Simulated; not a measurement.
# Al8C3N4, PBE: a self-consistent calculation at fixed positions

Program: an electronic-structure code (development build), plane waves with its own PAW datasets. The cell is strained, with displaced atoms. It was generated, and needn't be a real material.

## Input

Lengths are in Å, energies in eV and positions fractional. Keys for the starting density, mixing and convergence are left out.

```yaml
crystal:
  lattice:
    - [3.218992, -0.018222, -0.044158]
    - [-1.625277, 2.781984, 0.030312]
    - [-0.241969, -1.794222, 18.709408]
  atoms:
    - { symbol: Al, position: [0.695605, 0.376175, 0.055583] }
    - { symbol: Al, position: [0.254311, 0.467418, 0.678651] }
    - { symbol: C, position: [0.191925, 0.375066, 0.56871] }
    - { symbol: Al, position: [0.960301, 0.876489, 0.813913] }
    - { symbol: Al, position: [0.05635, 0.135329, 0.192917] }
    - { symbol: "N", position: [0.724008, 0.42988, 0.161051] }
    - { symbol: Al, position: [0.847668, 0.676339, 0.556664] }
    - { symbol: C, position: [0.814358, 0.617191, 0.434982] }
    - { symbol: Al, position: [0.317924, 0.652291, 0.944393] }
    - { symbol: "N", position: [0.297745, 0.581696, 0.83558] }
    - { symbol: Al, position: [0.143158, 0.307818, 0.448193] }
    - { symbol: "N", position: [0.09453, 0.191816, 0.299404] }
    - { symbol: C, position: [0.007587, 0.00851, 0.006447] }
    - { symbol: "N", position: [0.888826, 0.81991, 0.700931] }
    - { symbol: Al, position: [0.764505, 0.574409, 0.324847] }
kpoints:
  mp_grid: { grid: [6, 6, 1], shift: [0.0, 0.5, 0.0] }
magnetization:
  spin_polarized: false
scf:
  occupations: { method: fermi_dirac }
  lower_state_search: "off"
hamiltonian:
  pseudopotentials: { kind: paw }
  xc: pbe
basis:
  ecutwfc: 420
```

## Result

- Free energy: -6596.9114 eV per cell, -439.7941 eV per atom (its zero depends on the PAW datasets)
- Energy extrapolated to zero smearing: -6596.8656 eV per cell
- Valence electrons: 56
- k-points at the start of the run: 18
- Spin: not polarised

Electrons near each atom are the smooth valence density's integral over a sphere (radii in Å: Al 1.40, C 1.06, N 1.02). The spheres may overlap, only waves up to 11 Å⁻¹ are summed, and the values aren't ionic charges.

| Atom | Electrons |
|---|---|
| Al 1 | 2.79 |
| Al 2 | 3.29 |
| C 3 | 4.19 |
| Al 4 | 3.12 |
| Al 5 | 3.01 |
| N 6 | 5.05 |
| Al 7 | 3.39 |
| C 8 | 4.18 |
| Al 9 | 2.47 |
| N 10 | 5.08 |
| Al 11 | 3.39 |
| N 12 | 5.10 |
| C 13 | 3.94 |
| N 14 | 5.09 |
| Al 15 | 3.19 |

Long-wave Fourier components of the smooth valence density, as its integral over the cell times exp(-iG·r), in electrons:

| h k l | d, Å | Re | Im |
|---|---|---|---|
| 0 0 1 | 18.709 | -1.65 | 0.05 |
| 0 0 2 | 9.355 | -2.18 | -0.43 |
| 0 0 3 | 6.237 | -0.19 | -0.50 |
| 0 0 4 | 4.677 | 0.86 | -0.70 |
| 0 0 5 | 3.742 | 1.50 | -0.68 |
| 0 0 6 | 3.118 | 7.97 | 0.00 |
| 1 -1 0 | 2.797 | 9.07 | 0.46 |
| 1 -1 1 | 2.776 | -6.86 | 0.25 |
| 0 1 -1 | 2.769 | 9.61 | -0.10 |
| 1 0 0 | 2.764 | 8.62 | 0.28 |
| 1 0 -1 | 2.762 | -6.01 | 0.71 |
| 0 1 0 | 2.761 | -5.30 | -0.03 |
| 1 -1 -1 | 2.757 | 2.03 | -0.54 |
| 0 1 -2 | 2.717 | 1.97 | -0.17 |

This state isn't known to be the ground state.
